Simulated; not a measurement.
# Cr4F8, PBE +U: a self-consistent calculation at fixed positions

Program: an electronic-structure code (development build), plane waves with its own PAW datasets. The cell matches entry 9009095 of the Crystallography Open Database, at 1.028 times its volume per atom.

## Input

Lengths are in Å, energies in eV and positions fractional. Keys for the starting density, mixing and convergence are left out.

```yaml
crystal:
  lattice:
    - [4.77578396, 4.76165443, 0.0]
    - [4.77578396, -4.76165443, 0.0]
    - [-0.4004513, 0.0, 3.51469239]
  atoms:
    - { symbol: Cr, position: [0.0, 0.0, 0.0], spin: 3.0 }
    - { symbol: Cr, position: [0.5, 0.5, 0.0], spin: 3.0 }
    - { symbol: Cr, position: [0.0, 0.5, 0.5], spin: 3.0 }
    - { symbol: Cr, position: [0.5, 0.0, 0.5], spin: 3.0 }
    - { symbol: F, position: [0.297, 0.0, 0.044], spin: 0.0 }
    - { symbol: F, position: [0.797, 0.5, 0.044], spin: 0.0 }
    - { symbol: F, position: [0.0, 0.203, 0.456], spin: 0.0 }
    - { symbol: F, position: [0.5, 0.703, 0.456], spin: 0.0 }
    - { symbol: F, position: [0.203, 0.5, 0.956], spin: 0.0 }
    - { symbol: F, position: [0.703, 0.0, 0.956], spin: 0.0 }
    - { symbol: F, position: [0.0, 0.797, 0.544], spin: 0.0 }
    - { symbol: F, position: [0.5, 0.297, 0.544], spin: 0.0 }
kpoints:
  mp_grid: { grid: [3, 3, 5], shift: [0.0, 0.0, 0.5] }
magnetization:
  spin_polarized: true
scf:
  occupations: { method: fermi_dirac, width: 0.1051 }
hamiltonian:
  pseudopotentials: { kind: paw }
  xc: pbe
  hubbard:
    projectors: all-electron-ortho-atomic
    sites: [{ species: Cr, l: d, u_eff: 5.17 }]
basis:
  ecutwfc: 420
```

## Result

- Free energy: -19977.0335 eV per cell, -1664.7528 eV per atom (its zero depends on the PAW datasets)
- Energy extrapolated to zero smearing: -19977.0335 eV per cell
- Valence electrons: 112
- k-points at the start of the run: 16
- Spin: collinear
- Total spin moment of the cell: about 16.0 μB

Electrons near each atom are the smooth valence density's integral over a sphere (radii in Å: Cr 1.40, F 0.96). The spheres may overlap, only waves up to 11 Å⁻¹ are summed, and the values aren't ionic charges. The spin moments are the program's own, from other spheres that don't overlap.

| Atom | Electrons | Spin moment, μB |
|---|---|---|
| Cr 1 | 13.22 | 3.13 |
| Cr 2 | 13.22 | 3.13 |
| Cr 3 | 13.22 | 3.13 |
| Cr 4 | 13.22 | 3.13 |
| F 5 | 6.75 | 0.01 |
| F 6 | 6.75 | 0.01 |
| F 7 | 6.75 | 0.01 |
| F 8 | 6.75 | 0.01 |
| F 9 | 6.75 | 0.01 |
| F 10 | 6.75 | 0.01 |
| F 11 | 6.75 | 0.01 |
| F 12 | 6.75 | 0.01 |

Long-wave Fourier components of the smooth valence density, as its integral over the cell times exp(-iG·r), in electrons:

| h k l | d, Å | Re | Im |
|---|---|---|---|
| 0 2 0 | 3.361 | 43.5 | 0.00 |
| 2 0 0 | 3.361 | 43.5 | 0.00 |
| 1 1 -1 | 2.991 | 36.3 | 0.00 |
| 1 -1 1 | 2.828 | 24.0 | 0.00 |
| 1 -1 -1 | 2.828 | 24.0 | 0.00 |
| 1 1 1 | 2.683 | 12.6 | 0.00 |
| 2 0 -1 | 2.533 | -37.7 | 0.00 |
| 0 2 -1 | 2.533 | 37.7 | 0.00 |
| 2 -2 0 | 2.381 | 0.54 | 0.00 |
| 2 2 0 | 2.373 | 0.53 | 0.00 |
| 0 2 1 | 2.337 | 30.0 | 0.00 |
| 2 0 1 | 2.337 | -30.0 | 0.00 |
| 1 -3 0 | 2.128 | -18.4 | 0.00 |
| 3 -1 0 | 2.128 | 18.4 | 0.00 |

This state isn't known to be the ground state.
